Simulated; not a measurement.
# Zr2Zn4, r2SCAN: a self-consistent calculation at fixed positions

Program: an electronic-structure code (development build), plane waves with its own PAW datasets. The cell is strained, with displaced atoms. It was generated, and needn't be a real material.

## Input

Lengths are in Å, energies in eV and positions fractional. Keys for the starting density, mixing and convergence are left out.

```yaml
crystal:
  lattice:
    - [0.00019, 3.572985, 3.572893]
    - [3.573416, 8.2e-05, 3.573001]
    - [3.57315, 3.572826, 0.000348]
  atoms:
    - { symbol: Zr, position: [0.001207, 0.030409, 0.958965] }
    - { symbol: Zr, position: [0.258193, 0.242691, 0.266924] }
    - { symbol: Zn, position: [0.660171, 0.601531, 0.618526] }
    - { symbol: Zn, position: [0.09996, 0.646924, 0.610224] }
    - { symbol: Zn, position: [0.627654, 0.642223, 0.118711] }
    - { symbol: Zn, position: [0.655557, 0.099532, 0.61954] }
kpoints:
  mp_grid: { grid: [4, 4, 4], shift: [0.0, 0.0, 0.0] }
magnetization:
  spin_polarized: false
scf:
  occupations: { method: fermi_dirac, width: 0.0279 }
  lower_state_search: "off"
hamiltonian:
  pseudopotentials: { kind: paw }
  xc: r2scan
basis:
  ecutwfc: 500
```

## Result

- Free energy: -21693.8122 eV per cell, -3615.6354 eV per atom (its zero depends on the PAW datasets)
- Energy extrapolated to zero smearing: -21693.8022 eV per cell
- Valence electrons: 72
- k-points at the start of the run: 36
- Spin: not polarised

Electrons near each atom are the smooth valence density's integral over a sphere (radii in Å: Zr 1.40, Zn 1.40). The spheres may overlap, only waves up to 11 Å⁻¹ are summed, and the values aren't ionic charges.

| Atom | Electrons |
|---|---|
| Zr 1 | 10.14 |
| Zr 2 | 10.09 |
| Zn 3 | 11.83 |
| Zn 4 | 11.83 |
| Zn 5 | 11.75 |
| Zn 6 | 11.83 |

Long-wave Fourier components of the smooth valence density, as the integral over the cell of the density times exp(-iG·r), in electrons:

| h k l | d, Å | Re | Im |
|---|---|---|---|
| 1 1 1 | 4.126 | -4.45 | -5.78 |
| 0 1 0 | 4.126 | -3.72 | 6.00 |
| 1 0 0 | 4.126 | -1.97 | 9.63 |
| 0 0 1 | 4.125 | -7.82 | 7.02 |
| 0 1 1 | 3.573 | 0.19 | 0.89 |
| 1 0 1 | 3.573 | -5.78 | 2.88 |
| 1 1 0 | 3.573 | -1.85 | -1.29 |
| 1 2 1 | 2.527 | 9.20 | -4.70 |
| 1 -1 0 | 2.526 | 9.44 | -1.22 |
| 1 1 2 | 2.526 | 8.78 | 2.57 |
| 2 1 1 | 2.526 | 9.58 | -2.84 |
| 1 0 -1 | 2.526 | 8.70 | -4.71 |
| 0 1 -1 | 2.526 | 8.66 | -2.06 |
| 1 2 2 | 2.155 | 13.0 | -11.9 |

This state isn't known to be the ground state.
